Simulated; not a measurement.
# YRb2Cl4H2, a composed functional: a self-consistent calculation at fixed positions

Program: an electronic-structure code (development build), plane waves with its own PAW datasets. The cell is a known structure type with other elements put in, then strained and with its atoms displaced. It was generated, and needn't be a real material.

## Input

Lengths are in Å, energies in eV and positions fractional. Keys for the starting density, mixing and convergence are left out.

```yaml
crystal:
  lattice:
    - [5.61548, 3.733598, -0.015164]
    - [5.595083, -3.70278, -0.036738]
    - [0.493471, -0.014411, -5.389609]
  atoms:
    - { symbol: "Y", position: [0.512513, 0.489907, 0.517219] }
    - { symbol: Rb, position: [0.859107, 0.83823, 0.805568] }
    - { symbol: Rb, position: [0.140496, 0.133162, 0.236244] }
    - { symbol: Cl, position: [0.855747, 0.37264, 0.718969] }
    - { symbol: Cl, position: [0.624626, 0.138292, 0.254547] }
    - { symbol: Cl, position: [0.12549, 0.677825, 0.269407] }
    - { symbol: Cl, position: [0.343093, 0.8812, 0.743519] }
    - { symbol: H, position: [0.404685, 0.384952, 0.746826] }
    - { symbol: H, position: [0.635383, 0.622237, 0.257645] }
kpoints:
  mp_grid: { grid: [3, 3, 4], shift: [0.0, 0.0, 0.5] }
magnetization:
  spin_polarized: false
scf:
  occupations: { method: fermi_dirac }
  lower_state_search: "off"
hamiltonian:
  pseudopotentials: { kind: paw }
  xc: { exchange: r2scan, correlation: pbesol }
basis:
  ecutwfc: 500
```

## Result

- Free energy: -14826.9711 eV per cell, -1647.4412 eV per atom (its zero depends on the PAW datasets)
- Energy extrapolated to zero smearing: -14826.9072 eV per cell
- Valence electrons: 59
- k-points at the start of the run: 18
- Spin: not polarised

Electrons near each atom are the smooth valence density's integral over a sphere (radii in Å: Y 1.40, Rb 1.40, Cl 1.28, H 0.66). The spheres may overlap, only waves up to 11 Å⁻¹ are summed, and the values aren't ionic charges.

| Atom | Electrons |
|---|---|
| Y 1 | 9.06 |
| Rb 2 | 7.48 |
| Rb 3 | 7.49 |
| Cl 4 | 6.32 |
| Cl 5 | 6.26 |
| Cl 6 | 6.27 |
| Cl 7 | 6.26 |
| H 8 | 0.72 |
| H 9 | 0.60 |

Long-wave Fourier components of the smooth valence density, as its integral over the cell times exp(-iG·r), in electrons:

| h k l | d, Å | Re | Im |
|---|---|---|---|
| 1 0 0 | 6.205 | -0.65 | 0.52 |
| 0 1 0 | 6.171 | 0.02 | 0.90 |
| 1 1 0 | 5.580 | 9.39 | -0.63 |
| 0 0 1 | 5.387 | -7.51 | 0.39 |
| 0 1 1 | 4.180 | 2.14 | -0.73 |
| 1 0 1 | 4.169 | 0.43 | -0.60 |
| 1 1 1 | 4.076 | -0.97 | 1.48 |
| 1 0 -1 | 3.974 | 14.4 | 1.11 |
| 0 1 -1 | 3.947 | 15.3 | 4.22 |
| 1 -1 0 | 3.718 | 0.59 | -5.52 |
| 1 1 -1 | 3.702 | -13.6 | 2.23 |
| 2 1 0 | 3.335 | -13.0 | -1.73 |
| 1 2 0 | 3.319 | -14.2 | -0.23 |
| 2 0 0 | 3.103 | 1.45 | -1.30 |

This state isn't known to be the ground state.
